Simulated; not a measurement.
# Nb3I3, r2SCAN with spin-orbit coupling: a self-consistent calculation at fixed positions

Program: an electronic-structure code (development build), plane waves with its own PAW datasets. The cell is a known structure type with other elements put in, at an estimated volume. It was generated, and needn't be a real material.

## Input

Lengths are in Å, energies in eV and positions fractional. Keys for the starting density, mixing and convergence are left out.

```yaml
crystal:
  lattice:
    - [5.832489, 0.0, 0.0]
    - [0.0, 5.832489, 0.0]
    - [0.0, 0.0, 5.832489]
  atoms:
    - { symbol: Nb, position: [0.5, 0.5, 0.0], spin: 1, spin_axis: [0.0, 0.0, 1.0] }
    - { symbol: Nb, position: [0.0, 0.5, 0.5], spin: -1, spin_axis: [0.0, 0.0, 1.0] }
    - { symbol: Nb, position: [0.5, 0.0, 0.5], spin: 1, spin_axis: [0.0, 0.0, 1.0] }
    - { symbol: I, position: [0.5, 0.0, 0.0] }
    - { symbol: I, position: [0.0, 0.5, 0.0] }
    - { symbol: I, position: [0.0, 0.0, 0.5] }
kpoints:
  mp_grid: { grid: [3, 3, 3], shift: [0.0, 0.0, 0.0] }
magnetization:
  noncollinear: true
  spin_orbit: true
scf:
  occupations: { method: fermi_dirac, width: 0.131 }
hamiltonian:
  pseudopotentials: { kind: paw_fr }
  xc: r2scan
basis:
  ecutwfc: 500
```

## Result

- Free energy: -36218.0217 eV per cell, -6036.3369 eV per atom (its zero depends on the PAW datasets)
- Energy extrapolated to zero smearing: -36217.8899 eV per cell
- Valence electrons: 90
- k-points at the start of the run: 8
- Spin: spinor wavefunctions
- Total spin moment of the cell: about (0.0, 0.0, 3.2) μB

Electrons near each atom are the smooth valence density's integral over a sphere (radii in Å: Nb 1.40, I 1.40). The spheres may overlap, only waves up to 11 Å⁻¹ are summed, and the values aren't ionic charges. The spin moments are the program's own, under a smooth weight round each atom that overlaps its neighbours', so an atom can show some of a neighbour's spin and they needn't add up to the total.

| Atom | Electrons | Spin moment (x, y, z), μB |
|---|---|---|
| Nb 1 | 11.09 | 0.00, 0.00, 1.83 |
| Nb 2 | 11.09 | 0.00, 0.00, -1.81 |
| Nb 3 | 11.09 | 0.00, 0.00, 1.83 |
| I 4 | 15.20 | 0.00, 0.00, 0.05 |
| I 5 | 15.20 | 0.00, 0.00, 0.01 |
| I 6 | 15.20 | 0.00, 0.00, 0.01 |

Long-wave Fourier components of the smooth valence density, as its integral over the cell times exp(-iG·r), in electrons:

| h k l | d, Å | Re | Im |
|---|---|---|---|
| 0 0 1 | 5.832 | 3.80 | 0.00 |
| 0 1 0 | 5.832 | 3.80 | 0.00 |
| 1 0 0 | 5.832 | 3.87 | 0.00 |
| 0 1 1 | 4.124 | -21.3 | 0.00 |
| 0 1 -1 | 4.124 | -21.3 | 0.00 |
| 1 0 1 | 4.124 | -21.3 | 0.00 |
| 1 0 -1 | 4.124 | -21.3 | 0.00 |
| 1 1 0 | 4.124 | -21.3 | 0.00 |
| 1 -1 0 | 4.124 | -21.3 | 0.00 |
| 1 1 1 | 3.367 | -10.4 | 0.00 |
| 1 1 -1 | 3.367 | -10.4 | 0.00 |
| 1 -1 1 | 3.367 | -10.4 | 0.00 |
| 1 -1 -1 | 3.367 | -10.4 | 0.00 |
| 0 0 2 | 2.916 | 49.4 | 0.00 |

This state isn't known to be the ground state.
